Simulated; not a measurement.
# CsH, HSE06: a self-consistent calculation at fixed positions

Program: an electronic-structure code (development build), plane waves with its own PAW datasets. The cell matches entry 9008622 of the Crystallography Open Database, at 1.022 times its volume per atom.

## Input

Lengths are in Å, energies in eV and positions fractional. Keys for the starting density, mixing and convergence are left out.

```yaml
crystal:
  lattice:
    - [0.0, 3.211405, 3.211405]
    - [3.211405, 0.0, 3.211405]
    - [3.211405, 3.211405, 0.0]
  atoms:
    - { symbol: Cs, position: [0.0, 0.0, 0.0] }
    - { symbol: H, position: [0.5, 0.5, 0.5] }
kpoints:
  mp_grid: { grid: [3, 3, 3], shift: [0, 0, 0] }
magnetization:
  spin_polarized: false
scf:
  occupations: { method: fermi_dirac, width: 0.0152 }
hamiltonian:
  pseudopotentials: { kind: paw }
  xc: hse06
basis:
  ecutwfc: 420
```

## Result

The hybrid ran on the mesh above. Its free energy and density were then corrected to a 5×5×5 mesh, by adding the change that a PBE run showed between the two meshes.

- Free energy: -5691.9641 eV per cell, -2845.9821 eV per atom (its zero depends on the PAW datasets)
- Valence electrons: 10
- k-points at the start of the run: 4
- Spin: not polarised

Electrons near each atom are the smooth valence density's integral over a sphere (radii in Å: Cs 1.40, H 0.66). The spheres may overlap, only waves up to 11 Å⁻¹ are summed, and the values aren't ionic charges.

| Atom | Electrons |
|---|---|
| Cs 1 | 6.69 |
| H 2 | 0.59 |

Long-wave Fourier components of the smooth valence density, as its integral over the cell times exp(-iG·r), in electrons:

| h k l | d, Å | Re | Im |
|---|---|---|---|
| 0 0 1 | 3.708 | 3.24 | 0.00 |
| 0 1 0 | 3.708 | 3.24 | 0.00 |
| 1 0 0 | 3.708 | 3.24 | 0.00 |
| 1 1 1 | 3.708 | 3.24 | 0.00 |
| 0 1 1 | 3.211 | 4.37 | 0.00 |
| 1 0 1 | 3.211 | 4.37 | 0.00 |
| 1 1 0 | 3.211 | 4.37 | 0.00 |
| 0 1 -1 | 2.271 | 1.83 | 0.00 |
| 1 0 -1 | 2.271 | 1.83 | 0.00 |
| 1 1 2 | 2.271 | 1.83 | 0.00 |
| 1 2 1 | 2.271 | 1.83 | 0.00 |
| 1 -1 0 | 2.271 | 1.83 | 0.00 |
| 2 1 1 | 2.271 | 1.83 | 0.00 |
| 0 1 2 | 1.937 | 0.08 | 0.00 |

This state isn't known to be the ground state.
